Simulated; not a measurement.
# Ag2Cd4Ga2S8, a composed functional: a self-consistent calculation at fixed positions

Program: an electronic-structure code (development build), plane waves with its own PAW datasets. The cell is strained, with displaced atoms. It was generated, and needn't be a real material.

## Input

Lengths are in Å, energies in eV and positions fractional. Keys for the starting density, mixing and convergence are left out.

```yaml
crystal:
  lattice:
    - [8.161182, -0.009675, -0.006023]
    - [-0.008249, 6.951745, 0.025002]
    - [-0.004885, 0.023784, 6.624373]
  atoms:
    - { symbol: Ag, position: [0.996562, 0.344924, 0.499592] }
    - { symbol: Ag, position: [0.509059, 0.665185, 0.005696] }
    - { symbol: Cd, position: [0.262823, 0.838988, 0.50666] }
    - { symbol: Cd, position: [0.261309, 0.167608, 0.005444] }
    - { symbol: Cd, position: [0.723586, 0.838736, 0.51629] }
    - { symbol: Cd, position: [0.753723, 0.170625, 0.970544] }
    - { symbol: Ga, position: [0.504183, 0.337042, 0.515827] }
    - { symbol: Ga, position: [0.013485, 0.686799, 0.007483] }
    - { symbol: S, position: [0.261823, 0.175453, 0.390552] }
    - { symbol: S, position: [0.222758, 0.817709, 0.894468] }
    - { symbol: S, position: [0.736037, 0.164477, 0.351582] }
    - { symbol: S, position: [0.770129, 0.834173, 0.886065] }
    - { symbol: S, position: [0.015839, 0.685132, 0.3728] }
    - { symbol: S, position: [0.49292, 0.3073, 0.831122] }
    - { symbol: S, position: [0.511517, 0.640711, 0.421916] }
    - { symbol: S, position: [0.005454, 0.395556, 0.898253] }
kpoints:
  mp_grid: { grid: [3, 3, 3], shift: [0.5, 0.0, 0.0] }
magnetization:
  spin_polarized: false
scf:
  occupations: { method: fermi_dirac, width: 0.0182 }
  lower_state_search: "off"
hamiltonian:
  pseudopotentials: { kind: paw }
  xc:
    exchange: { pbe: { weight: 1.0, kappa: 1.148, mu: 0.1477 } }
    correlation: pbe
basis:
  ecutwfc: 420
```

## Result

- Free energy: -62480.0533 eV per cell, -3905.0033 eV per atom (its zero depends on the PAW datasets)
- Energy extrapolated to zero smearing: -62480.0533 eV per cell
- Valence electrons: 192
- k-points at the start of the run: 14
- Spin: not polarised

Electrons near each atom are the smooth valence density's integral over a sphere (radii in Å: Ag 1.40, Cd 1.40, Ga 1.40, S 1.32). The spheres may overlap, only waves up to 11 Å⁻¹ are summed, and the values aren't ionic charges.

| Atom | Electrons |
|---|---|
| Ag 1 | 18.00 |
| Ag 2 | 17.92 |
| Cd 3 | 18.82 |
| Cd 4 | 18.73 |
| Cd 5 | 18.87 |
| Cd 6 | 18.80 |
| Ga 7 | 12.37 |
| Ga 8 | 12.53 |
| S 9 | 5.35 |
| S 10 | 5.50 |
| S 11 | 5.31 |
| S 12 | 5.42 |
| S 13 | 5.34 |
| S 14 | 5.53 |
| S 15 | 5.51 |
| S 16 | 5.39 |

Long-wave Fourier components of the smooth valence density, as the integral over the cell of the density times exp(-iG·r), in electrons:

| h k l | d, Å | Re | Im |
|---|---|---|---|
| 1 0 0 | 8.161 | -4.67 | 0.01 |
| 0 1 0 | 6.952 | 6.17 | 1.36 |
| 0 0 1 | 6.624 | -0.82 | 5.80 |
| 1 -1 0 | 5.298 | -3.66 | 6.78 |
| 1 1 0 | 5.286 | -1.92 | -6.67 |
| 1 0 -1 | 5.147 | 0.79 | 2.16 |
| 1 0 1 | 5.140 | -7.41 | -2.46 |
| 0 1 1 | 4.813 | 2.32 | -8.69 |
| 0 1 -1 | 4.779 | -0.13 | -10.7 |
| 1 -1 -1 | 4.151 | 6.67 | -2.93 |
| 1 1 1 | 4.141 | 2.70 | 6.79 |
| 1 -1 1 | 4.125 | 5.42 | -5.14 |
| 1 1 -1 | 4.123 | 9.70 | 3.54 |
| 2 0 0 | 4.081 | -11.1 | -4.71 |

This state isn't known to be the ground state.
